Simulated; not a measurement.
# Li4Sn2Cu2, LDA: a self-consistent calculation at fixed positions

Program: an electronic-structure code (development build), plane waves with its own PAW datasets. The cell is disordered. It was generated, and needn't be a real material.

## Input

Lengths are in Å, energies in eV and positions fractional. Keys for the starting density, mixing and convergence are left out.

```yaml
crystal:
  lattice:
    - [5.238066, 0.320513, 0.627271]
    - [-0.351356, 5.009525, -0.310798]
    - [-0.30418, -0.483932, 4.740362]
  atoms:
    - { symbol: Li, position: [0.760305, 0.861519, 0.703174] }
    - { symbol: Li, position: [0.211878, 0.557024, 0.274315] }
    - { symbol: Sn, position: [0.688598, 0.523192, 0.304946] }
    - { symbol: Sn, position: [0.192412, 0.809175, 0.853279] }
    - { symbol: Cu, position: [0.953216, 0.357401, 0.866017] }
    - { symbol: Cu, position: [0.209231, 0.115889, 0.471738] }
    - { symbol: Li, position: [0.535984, 0.080212, 0.102676] }
    - { symbol: Li, position: [0.499014, 0.426078, 0.785314] }
kpoints:
  mp_grid: { grid: [4, 4, 4], shift: [0.5, 0.0, 0.5] }
magnetization:
  spin_polarized: false
scf:
  occupations: { method: methfessel_paxton, width: 0.1968 }
  lower_state_search: "off"
hamiltonian:
  pseudopotentials: { kind: paw }
  xc: lda
basis:
  ecutwfc: 420
```

## Result

- Free energy: -25676.6157 eV per cell, -3209.5770 eV per atom (its zero depends on the PAW datasets)
- Energy extrapolated to zero smearing: -25676.6134 eV per cell
- Valence electrons: 78
- k-points at the start of the run: 32
- Spin: not polarised

Electrons near each atom are the smooth valence density's integral over a sphere (radii in Å: Li 1.40, Sn 1.40, Cu 1.40). The spheres may overlap, only waves up to 11 Å⁻¹ are summed, and the values aren't ionic charges.

| Atom | Electrons |
|---|---|
| Li 1 | 3.04 |
| Li 2 | 3.09 |
| Sn 3 | 12.45 |
| Sn 4 | 12.46 |
| Cu 5 | 18.60 |
| Cu 6 | 18.43 |
| Li 7 | 3.08 |
| Li 8 | 3.15 |

Long-wave Fourier components of the smooth valence density, as the integral over the cell of the density times exp(-iG·r), in electrons:

| h k l | d, Å | Re | Im |
|---|---|---|---|
| 1 0 0 | 5.279 | 16.6 | -11.2 |
| 0 1 0 | 4.968 | -5.72 | -12.2 |
| 0 0 1 | 4.710 | -1.14 | 8.82 |
| 0 1 -1 | 3.723 | -13.0 | 2.90 |
| 1 -1 0 | 3.634 | -1.70 | -12.9 |
| 1 1 0 | 3.602 | -2.20 | -32.0 |
| 1 0 1 | 3.599 | 12.6 | 25.0 |
| 1 0 -1 | 3.436 | 1.81 | -5.29 |
| 0 1 1 | 3.178 | -10.3 | 6.69 |
| 1 -1 1 | 3.106 | -35.9 | -3.44 |
| 1 1 -1 | 2.982 | 5.87 | 4.13 |
| 1 1 1 | 2.754 | 7.63 | 8.97 |
| 1 -1 -1 | 2.692 | -16.5 | 24.3 |
| 2 0 0 | 2.639 | -11.0 | -10.1 |

This state isn't known to be the ground state.
